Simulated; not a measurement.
# NiTiO3, PBE0: a self-consistent calculation at fixed positions

Program: an electronic-structure code (development build), plane waves with its own PAW datasets. The cell is a known structure type with other elements put in, at an estimated volume. It was generated, and needn't be a real material.

## Input

Lengths are in Å, energies in eV and positions fractional. Keys for the starting density, mixing and convergence are left out.

```yaml
crystal:
  lattice:
    - [3.6269661, 0.0, 0.0]
    - [0.0, 3.6269661, 0.0]
    - [0.0, 0.0, 3.6269661]
  atoms:
    - { symbol: Ni, position: [0.0, 0.0, 0.0], spin: 2.0 }
    - { symbol: Ti, position: [0.5, 0.5, 0.5], spin: -1.0 }
    - { symbol: O, position: [0.5, 0.0, 0.0] }
    - { symbol: O, position: [0.0, 0.5, 0.0] }
    - { symbol: O, position: [0.0, 0.0, 0.5] }
kpoints:
  mp_grid: { grid: [5, 5, 5], shift: [0, 0, 0] }
magnetization:
  spin_polarized: true
scf:
  occupations: { method: fermi_dirac }
hamiltonian:
  pseudopotentials: { kind: paw }
  xc: pbe0
basis:
  ecutwfc: 420
```

## Result

- Free energy: -10037.2786 eV per cell, -2007.4557 eV per atom (its zero depends on the PAW datasets)
- Energy extrapolated to zero smearing: -10037.2768 eV per cell
- Valence electrons: 48
- k-points at the start of the run: 10
- Spin: collinear
- Total spin moment of the cell: about 0.0 μB

Electrons near each atom are the smooth valence density's integral over a sphere (radii in Å: Ni 1.38, Ti 1.40, O 0.95). The spheres may overlap, only waves up to 11 Å⁻¹ are summed, and the values aren't ionic charges. The spin moments are the program's own, from other spheres that don't overlap.

| Atom | Electrons | Spin moment, μB |
|---|---|---|
| Ni 1 | 19.80 | 1.03 |
| Ti 2 | 10.25 | -0.93 |
| O 3 | 5.78 | -0.02 |
| O 4 | 5.78 | -0.02 |
| O 5 | 5.77 | -0.01 |

Long-wave Fourier components of the smooth valence density, as the integral over the cell of the density times exp(-iG·r), in electrons:

| h k l | d, Å | Re | Im |
|---|---|---|---|
| 0 0 1 | 3.627 | 11.3 | 0.00 |
| 0 1 0 | 3.627 | 11.4 | 0.00 |
| 1 0 0 | 3.627 | 11.4 | 0.00 |
| 0 1 1 | 2.565 | 14.6 | 0.00 |
| 0 1 -1 | 2.565 | 14.6 | 0.00 |
| 1 0 1 | 2.565 | 14.6 | 0.00 |
| 1 0 -1 | 2.565 | 14.6 | 0.00 |
| 1 1 0 | 2.565 | 14.5 | 0.00 |
| 1 -1 0 | 2.565 | 14.5 | 0.00 |
| 1 1 1 | 2.094 | -3.91 | 0.00 |
| 1 1 -1 | 2.094 | -3.91 | 0.00 |
| 1 -1 1 | 2.094 | -3.91 | 0.00 |
| 1 -1 -1 | 2.094 | -3.91 | 0.00 |
| 0 0 2 | 1.813 | 21.8 | 0.00 |

This state isn't known to be the ground state. A hybrid can settle in a wrong state on a partly filled d or f shell, so these values are doubtful.
